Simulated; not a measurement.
# CeP2O6H2, PBE: a self-consistent calculation at fixed positions

Program: an electronic-structure code (development build), plane waves with its own PAW datasets. The cell is strained, with displaced atoms. It was generated, and needn't be a real material.

## Input

Lengths are in Å, energies in eV and positions fractional. Keys for the starting density, mixing and convergence are left out.

```yaml
crystal:
  lattice:
    - [2.686904, 4.814266, -0.108837]
    - [-2.776049, 4.865734, -0.056907]
    - [-0.051236, -0.094413, 5.405504]
  atoms:
    - { symbol: Ce, position: [0.982929, 0.01764, 0.509211] }
    - { symbol: P, position: [0.669266, 0.670556, 0.203704] }
    - { symbol: P, position: [0.349918, 0.317609, 0.783295] }
    - { symbol: O, position: [0.841072, 0.787044, 0.279885] }
    - { symbol: O, position: [0.406401, 0.803749, 0.279309] }
    - { symbol: O, position: [0.830582, 0.385917, 0.297004] }
    - { symbol: O, position: [0.620849, 0.183954, 0.700663] }
    - { symbol: O, position: [0.18131, 0.187474, 0.721341] }
    - { symbol: O, position: [0.156343, 0.651019, 0.709496] }
    - { symbol: H, position: [0.694524, 0.667038, 0.94358] }
    - { symbol: H, position: [0.338344, 0.3238, 0.089002] }
kpoints:
  mp_grid: { grid: [4, 4, 4], shift: [0.0, 0.5, 0.0] }
magnetization:
  spin_polarized: false
scf:
  occupations: { method: fermi_dirac }
  lower_state_search: "off"
hamiltonian:
  pseudopotentials: { kind: paw }
  xc: pbe
basis:
  ecutwfc: 420
```

## Result

- Free energy: -11526.6194 eV per cell, -1047.8745 eV per atom (its zero depends on the PAW datasets)
- Energy extrapolated to zero smearing: -11526.6193 eV per cell
- Valence electrons: 60
- k-points at the start of the run: 32
- Spin: not polarised

Electrons near each atom are the smooth valence density's integral over a sphere (radii in Å: Ce 1.40, P 1.39, O 0.95, H 0.66). The spheres may overlap, only waves up to 11 Å⁻¹ are summed, and the values aren't ionic charges.

| Atom | Electrons |
|---|---|
| Ce 1 | 9.82 |
| P 2 | 11.00 |
| P 3 | 9.24 |
| O 4 | 6.04 |
| O 5 | 6.17 |
| O 6 | 6.04 |
| O 7 | 6.17 |
| O 8 | 6.02 |
| O 9 | 5.83 |
| H 10 | 0.78 |
| H 11 | 0.62 |

Long-wave Fourier components of the smooth valence density, as its integral over the cell times exp(-iG·r), in electrons:

| h k l | d, Å | Re | Im |
|---|---|---|---|
| 0 0 1 | 5.402 | -12.9 | 0.14 |
| 1 1 0 | 4.837 | 2.42 | -0.44 |
| 0 1 0 | 4.795 | 4.26 | 0.48 |
| 1 0 0 | 4.718 | 6.15 | 1.72 |
| 1 1 -1 | 3.668 | 6.81 | -2.04 |
| 1 0 -1 | 3.614 | -21.3 | -1.73 |
| 0 1 -1 | 3.587 | -21.0 | -1.11 |
| 0 1 1 | 3.586 | 7.75 | 3.53 |
| 1 1 1 | 3.543 | -21.6 | 1.17 |
| 1 0 1 | 3.495 | 6.15 | -0.42 |
| 1 2 0 | 2.800 | 1.15 | 0.24 |
| 2 1 0 | 2.754 | 0.57 | 1.14 |
| 1 -1 0 | 2.731 | 0.16 | -1.22 |
| 0 0 2 | 2.701 | -19.8 | -1.32 |

This state isn't known to be the ground state.
